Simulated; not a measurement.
# Pt3In3La3, a composed functional: a self-consistent calculation at fixed positions

Program: an electronic-structure code (development build), plane waves with its own PAW datasets. The cell is a known structure type with other elements put in, then strained and with its atoms displaced. It was generated, and needn't be a real material.

## Input

Lengths are in Å, energies in eV and positions fractional. Keys for the starting density, mixing and convergence are left out.

```yaml
crystal:
  lattice:
    - [3.678427, 6.535575, -0.07671]
    - [-3.941481, 6.687449, 0.147944]
    - [-0.116199, 0.021272, 3.973517]
  atoms:
    - { symbol: Pt, position: [0.924463, 0.021899, 0.499933] }
    - { symbol: In, position: [0.225109, 0.739002, 0.988051] }
    - { symbol: In, position: [0.802331, 0.984047, 0.003551] }
    - { symbol: In, position: [0.96175, 0.258178, 0.987766] }
    - { symbol: La, position: [0.591298, 0.380452, 0.576422] }
    - { symbol: La, position: [0.413435, 0.973748, 0.47449] }
    - { symbol: La, position: [0.996439, 0.584621, 0.400157] }
    - { symbol: Pt, position: [0.342082, 0.332722, 0.045133] }
    - { symbol: Pt, position: [0.674801, 0.617017, 0.949872] }
kpoints:
  mp_grid: { grid: [2, 2, 3], shift: [0, 0, 0] }
magnetization:
  spin_polarized: false
scf:
  occupations: { method: gaussian, width: 0.2758 }
hamiltonian:
  pseudopotentials: { kind: paw }
  xc:
    exchange: hjs_pbesol
    correlation: pbesol
    exx: { coeff: 0.32, omega: 0.208 }
basis:
  ecutwfc: 420
```

## Result

The hybrid ran on the mesh above. Its free energy and density were then corrected to a 3×3×5 mesh, by adding the change that a PBEsol run showed between the two meshes.

- Free energy: -72560.9527 eV per cell, -8062.3281 eV per atom (its zero depends on the PAW datasets)
- Valence electrons: 126
- k-points at the start of the run: 8
- Spin: not polarised

Electrons near each atom are the smooth valence density's integral over a sphere (radii in Å: Pt 1.40, In 1.40, La 1.40). The spheres may overlap, only waves up to 11 Å⁻¹ are summed, and the values aren't ionic charges.

| Atom | Electrons |
|---|---|
| Pt 1 | 17.65 |
| In 2 | 11.64 |
| In 3 | 12.31 |
| In 4 | 11.77 |
| La 5 | 8.49 |
| La 6 | 8.14 |
| La 7 | 8.32 |
| Pt 8 | 17.16 |
| Pt 9 | 17.24 |

Long-wave Fourier components of the smooth valence density, as its integral over the cell times exp(-iG·r), in electrons:

| h k l | d, Å | Re | Im |
|---|---|---|---|
| 0 1 0 | 6.707 | 0.64 | -4.42 |
| 1 1 0 | 6.607 | 14.0 | 6.74 |
| 1 0 0 | 6.482 | 8.68 | 10.9 |
| 0 0 1 | 3.968 | 24.4 | -0.06 |
| 1 2 0 | 3.878 | 22.6 | 11.9 |
| 1 -1 0 | 3.803 | 19.6 | 7.78 |
| 2 1 0 | 3.748 | 25.7 | 8.93 |
| 0 1 1 | 3.502 | -20.0 | -1.01 |
| 1 0 -1 | 3.455 | 0.63 | -0.13 |
| 1 1 1 | 3.416 | 2.41 | 3.96 |
| 1 1 -1 | 3.389 | -13.4 | -9.07 |
| 0 2 0 | 3.353 | 5.42 | -1.36 |
| 0 1 -1 | 3.334 | -14.7 | 1.64 |
| 1 0 1 | 3.318 | -13.6 | -6.47 |

This state isn't known to be the ground state.
